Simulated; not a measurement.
# F6IrBa, r2SCAN: a self-consistent calculation at fixed positions

Program: an electronic-structure code (development build), plane waves with its own PAW datasets. The cell is a crystal's, with a point defect. It was generated, and needn't be a real material.

## Input

Lengths are in Å, energies in eV and positions fractional. Keys for the starting density, mixing and convergence are left out.

```yaml
crystal:
  lattice:
    - [3.595603, 2.063982, 2.345926]
    - [-3.654516, 2.092778, 2.41035]
    - [-0.004519, -4.137756, 2.361431]
  atoms:
    - { symbol: F, position: [0.97294, 0.009277, 0.001569] }
    - { symbol: Ir, position: [0.243536, 0.324379, 0.933148] }
    - { symbol: F, position: [0.939588, 0.249306, 0.327482] }
    - { symbol: F, position: [0.307336, 0.922459, 0.244935] }
    - { symbol: F, position: [0.765743, 0.685728, 0.048841] }
    - { symbol: F, position: [0.0659, 0.766792, 0.665707] }
    - { symbol: F, position: [0.698216, 0.065308, 0.779806] }
    - { symbol: Ba, position: [0.504471, 0.510345, 0.493576] }
kpoints:
  mp_grid: { grid: [4, 4, 4], shift: [0.0, 0.5, 0.5] }
magnetization:
  spin_polarized: false
scf:
  occupations: { method: fermi_dirac }
  lower_state_search: "off"
hamiltonian:
  pseudopotentials: { kind: paw }
  xc: r2scan
basis:
  ecutwfc: 500
```

## Result

- Free energy: -22758.8826 eV per cell, -2844.8603 eV per atom (its zero depends on the PAW datasets)
- Energy extrapolated to zero smearing: -22758.7363 eV per cell
- Valence electrons: 69
- k-points at the start of the run: 32
- Spin: not polarised

Electrons near each atom are the smooth valence density's integral over a sphere (radii in Å: F 0.96, Ir 1.40, Ba 1.40). The spheres may overlap, only waves up to 11 Å⁻¹ are summed, and the values aren't ionic charges.

| Atom | Electrons |
|---|---|
| F 1 | 6.60 |
| Ir 2 | 15.52 |
| F 3 | 6.63 |
| F 4 | 6.60 |
| F 5 | 6.63 |
| F 6 | 6.62 |
| F 7 | 6.60 |
| Ba 8 | 7.44 |

Long-wave Fourier components of the smooth valence density, as its integral over the cell times exp(-iG·r), in electrons:

| h k l | d, Å | Re | Im |
|---|---|---|---|
| 0 1 0 | 4.753 | 3.67 | -5.48 |
| 0 0 1 | 4.670 | 13.3 | 2.76 |
| 1 0 0 | 4.663 | 8.68 | -5.83 |
| 1 -1 0 | 3.624 | 12.9 | 4.39 |
| 0 1 -1 | 3.610 | 3.55 | -4.59 |
| 1 0 -1 | 3.585 | 5.76 | -3.07 |
| 0 1 1 | 3.108 | 3.70 | -5.03 |
| 1 1 0 | 3.095 | 0.31 | 2.44 |
| 1 0 1 | 3.073 | 3.45 | -1.98 |
| 1 -1 -1 | 2.871 | 15.9 | 0.98 |
| 1 -1 1 | 2.855 | 13.5 | 6.19 |
| 1 1 -1 | 2.854 | 7.92 | 5.43 |
| 0 2 0 | 2.377 | -4.94 | 3.56 |
| 1 1 1 | 2.372 | -28.1 | 1.48 |

This state isn't known to be the ground state.
